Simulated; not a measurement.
# Ge4Tm2, PBE: a self-consistent calculation at fixed positions

Program: an electronic-structure code (development build), plane waves with its own PAW datasets. The cell is a slab in vacuum. It was generated, and needn't be a real material.

## Input

Lengths are in Å, energies in eV and positions fractional. Keys for the starting density, mixing and convergence are left out.

```yaml
crystal:
  lattice:
    - [3.971493, 0.0, 0.0]
    - [-0.184254, -4.334415, 0.0]
    - [0.0, 0.0, 14.093251]
  atoms:
    - { symbol: Ge, position: [0.931454, 0.516129, 0.122123] }
    - { symbol: Ge, position: [0.406429, 0.53204, 0.363141] }
    - { symbol: Ge, position: [0.415991, 0.51546, 0.039517] }
    - { symbol: Ge, position: [0.919455, 0.540728, 0.283745] }
    - { symbol: Tm, position: [0.421231, 0.016303, 0.20644] }
    - { symbol: Tm, position: [0.936419, 0.032281, 0.443846] }
kpoints:
  mp_grid: { grid: [5, 4, 1], shift: [0.0, 0.5, 0.0] }
magnetization:
  spin_polarized: false
scf:
  occupations: { method: fermi_dirac }
  lower_state_search: "off"
hamiltonian:
  pseudopotentials: { kind: paw }
  xc: pbe
basis:
  ecutwfc: 420
```

## Result

- Free energy: -43002.8130 eV per cell, -7167.1355 eV per atom (its zero depends on the PAW datasets)
- Energy extrapolated to zero smearing: -43002.4607 eV per cell
- Valence electrons: 102
- k-points at the start of the run: 10
- Spin: not polarised

Electrons near each atom are the smooth valence density's integral over a sphere (radii in Å: Ge 1.40, Tm 1.40). The spheres may overlap, only waves up to 11 Å⁻¹ are summed, and the values aren't ionic charges.

| Atom | Electrons |
|---|---|
| Ge 1 | 13.36 |
| Ge 2 | 13.28 |
| Ge 3 | 12.98 |
| Ge 4 | 13.49 |
| Tm 5 | 20.93 |
| Tm 6 | 20.85 |

Long-wave Fourier components of the smooth valence density, as the integral over the cell of the density times exp(-iG·r), in electrons:

| h k l | d, Å | Re | Im |
|---|---|---|---|
| 0 0 1 | 14.093 | -3.58 | -66.1 |
| 0 0 2 | 7.047 | -3.86 | 1.98 |
| 0 0 3 | 4.698 | -5.59 | -17.4 |
| 0 1 0 | 4.334 | -8.37 | 1.83 |
| 0 1 1 | 4.143 | -18.7 | 8.46 |
| 0 1 -1 | 4.143 | -23.7 | -2.99 |
| 1 0 0 | 3.968 | 1.54 | -3.40 |
| 1 0 1 | 3.819 | -20.8 | -5.56 |
| 1 0 -1 | 3.819 | -14.2 | -10.2 |
| 0 1 2 | 3.692 | -0.90 | 0.23 |
| 0 1 -2 | 3.692 | -0.32 | -6.23 |
| 0 0 4 | 3.523 | 2.63 | 11.9 |
| 1 0 2 | 3.458 | 6.96 | 11.5 |
| 1 0 -2 | 3.458 | 12.9 | -4.28 |

This state isn't known to be the ground state. Spin polarisation was switched off, and a magnetic state may lie much lower.
